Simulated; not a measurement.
# Bi2Cd2Cl2S4, a composed functional: a self-consistent calculation at fixed positions

Program: an electronic-structure code (development build), plane waves with its own PAW datasets. The cell is a known structure type with other elements put in, at an estimated volume. It was generated, and needn't be a real material.

## Input

Lengths are in Å, energies in eV and positions fractional. Keys for the starting density, mixing and convergence are left out.

```yaml
crystal:
  lattice:
    - [0.0, 3.910574, 0.0]
    - [6.324466, -1.955287, 0.0]
    - [0.174445, 0.0, -9.340081]
  atoms:
    - { symbol: Bi, position: [0.28313, 0.56626, 0.30409] }
    - { symbol: Bi, position: [0.71687, 0.43374, 0.69591] }
    - { symbol: Cd, position: [0.0, 0.0, 0.5] }
    - { symbol: Cd, position: [0.0, 0.0, 0.0] }
    - { symbol: Cl, position: [0.63792, 0.27584, 0.0724] }
    - { symbol: Cl, position: [0.36208, 0.72416, 0.9276] }
    - { symbol: S, position: [0.9196, 0.8392, 0.2559] }
    - { symbol: S, position: [0.0804, 0.1608, 0.7441] }
    - { symbol: S, position: [0.3567, 0.7134, 0.5534] }
    - { symbol: S, position: [0.6433, 0.2866, 0.4466] }
kpoints:
  mp_grid: { grid: [5, 3, 2], shift: [0.0, 0.5, 0.5] }
magnetization:
  spin_polarized: false
scf:
  occupations: { method: fermi_dirac, width: 0.0823 }
  lower_state_search: "off"
hamiltonian:
  pseudopotentials: { kind: paw }
  xc:
    exchange: { pbe: { weight: 1.0, kappa: 1.087, mu: 0.1567 } }
    correlation: pbe
basis:
  ecutwfc: 420
```

## Result

- Free energy: -46692.2327 eV per cell, -4669.2233 eV per atom (its zero depends on the PAW datasets)
- Energy extrapolated to zero smearing: -46692.2327 eV per cell
- Valence electrons: 108
- k-points at the start of the run: 15
- Spin: not polarised

Electrons near each atom are the smooth valence density's integral over a sphere (radii in Å: Bi 1.40, Cd 1.40, Cl 1.28, S 1.32). The spheres may overlap, only waves up to 11 Å⁻¹ are summed, and the values aren't ionic charges.

| Atom | Electrons |
|---|---|
| Bi 1 | 12.72 |
| Bi 2 | 12.72 |
| Cd 3 | 18.76 |
| Cd 4 | 18.61 |
| Cl 5 | 6.18 |
| Cl 6 | 6.18 |
| S 7 | 5.38 |
| S 8 | 5.38 |
| S 9 | 5.36 |
| S 10 | 5.36 |

Long-wave Fourier components of the smooth valence density, as its integral over the cell times exp(-iG·r), in electrons:

| h k l | d, Å | Re | Im |
|---|---|---|---|
| 0 0 1 | 9.340 | -8.24 | 0.00 |
| 0 1 0 | 6.323 | 14.0 | 0.00 |
| 0 1 1 | 5.282 | 16.1 | 0.00 |
| 0 1 -1 | 5.191 | -1.57 | 0.00 |
| 0 0 2 | 4.670 | 20.8 | 0.00 |
| 0 1 2 | 3.791 | 30.0 | 0.00 |
| 1 0 0 | 3.736 | 22.3 | 0.00 |
| 1 -1 0 | 3.736 | 22.3 | 0.00 |
| 0 1 -2 | 3.724 | 45.9 | 0.00 |
| 1 0 1 | 3.475 | -8.99 | 0.00 |
| 1 -1 -1 | 3.475 | -8.99 | 0.00 |
| 1 0 -1 | 3.462 | 8.79 | 0.00 |
| 1 -1 1 | 3.462 | 8.79 | 0.00 |
| 0 2 0 | 3.162 | 24.1 | 0.00 |

This state isn't known to be the ground state.
